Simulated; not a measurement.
# Ge2Br6Cs2, a composed functional: a self-consistent calculation at fixed positions

Program: an electronic-structure code (development build), plane waves with its own PAW datasets. The cell is a known structure type with other elements put in, at an estimated volume. It was generated, and needn't be a real material.

## Input

Lengths are in Å, energies in eV and positions fractional. Keys for the starting density, mixing and convergence are left out.

```yaml
crystal:
  lattice:
    - [8.243647, 0.0, 0.0]
    - [0.0, 7.163139, 0.0]
    - [-1.683972, 0.0, 5.743855]
  atoms:
    - { symbol: Ge, position: [0.1205, 0.25, 0.0738] }
    - { symbol: Ge, position: [0.8795, 0.75, 0.9262] }
    - { symbol: Br, position: [0.1256, 0.25, 0.6761] }
    - { symbol: Br, position: [0.8744, 0.75, 0.3239] }
    - { symbol: Br, position: [0.3233, 0.0062, 0.1878] }
    - { symbol: Br, position: [0.6767, 0.5062, 0.8122] }
    - { symbol: Br, position: [0.6767, 0.9938, 0.8122] }
    - { symbol: Br, position: [0.3233, 0.4938, 0.1878] }
    - { symbol: Cs, position: [0.7057, 0.25, 0.3257] }
    - { symbol: Cs, position: [0.2943, 0.75, 0.6743] }
kpoints:
  mp_grid: { grid: [3, 3, 3], shift: [0.0, 0.5, 0.0] }
magnetization:
  spin_polarized: false
scf:
  occupations: { method: fermi_dirac, width: 0.1243 }
  lower_state_search: "off"
hamiltonian:
  pseudopotentials: { kind: paw }
  xc: { exchange: { pbe: 0.85, slater: 0.15 }, correlation: lda }
basis:
  ecutwfc: 420
```

## Result

- Free energy: -36858.1833 eV per cell, -3685.8183 eV per atom (its zero depends on the PAW datasets)
- Energy extrapolated to zero smearing: -36858.1833 eV per cell
- Valence electrons: 88
- k-points at the start of the run: 10
- Spin: not polarised

Electrons near each atom are the smooth valence density's integral over a sphere (radii in Å: Ge 1.40, Br 1.40, Cs 1.40). The spheres may overlap, only waves up to 11 Å⁻¹ are summed, and the values aren't ionic charges.

| Atom | Electrons |
|---|---|
| Ge 1 | 12.89 |
| Ge 2 | 12.89 |
| Br 3 | 6.15 |
| Br 4 | 6.15 |
| Br 5 | 6.17 |
| Br 6 | 6.17 |
| Br 7 | 6.17 |
| Br 8 | 6.17 |
| Cs 9 | 6.72 |
| Cs 10 | 6.72 |

Long-wave Fourier components of the smooth valence density, as its integral over the cell times exp(-iG·r), in electrons:

| h k l | d, Å | Re | Im |
|---|---|---|---|
| 1 0 0 | 7.911 | 12.5 | 0.00 |
| 0 0 1 | 5.744 | 19.5 | 0.00 |
| 1 0 -1 | 5.431 | 18.1 | 0.00 |
| 1 1 0 | 5.310 | -13.1 | 0.00 |
| 1 -1 0 | 5.310 | 13.1 | 0.00 |
| 0 1 1 | 4.481 | -11.8 | 0.00 |
| 0 1 -1 | 4.481 | 11.8 | 0.00 |
| 1 1 -1 | 4.328 | -16.9 | 0.00 |
| 1 -1 -1 | 4.328 | 16.9 | 0.00 |
| 1 0 1 | 4.128 | 2.30 | 0.00 |
| 2 0 0 | 3.955 | -16.9 | 0.00 |
| 2 0 -1 | 3.794 | -4.63 | 0.00 |
| 0 2 0 | 3.582 | -21.5 | 0.00 |
| 1 1 1 | 3.577 | -13.9 | 0.00 |

This state isn't known to be the ground state.
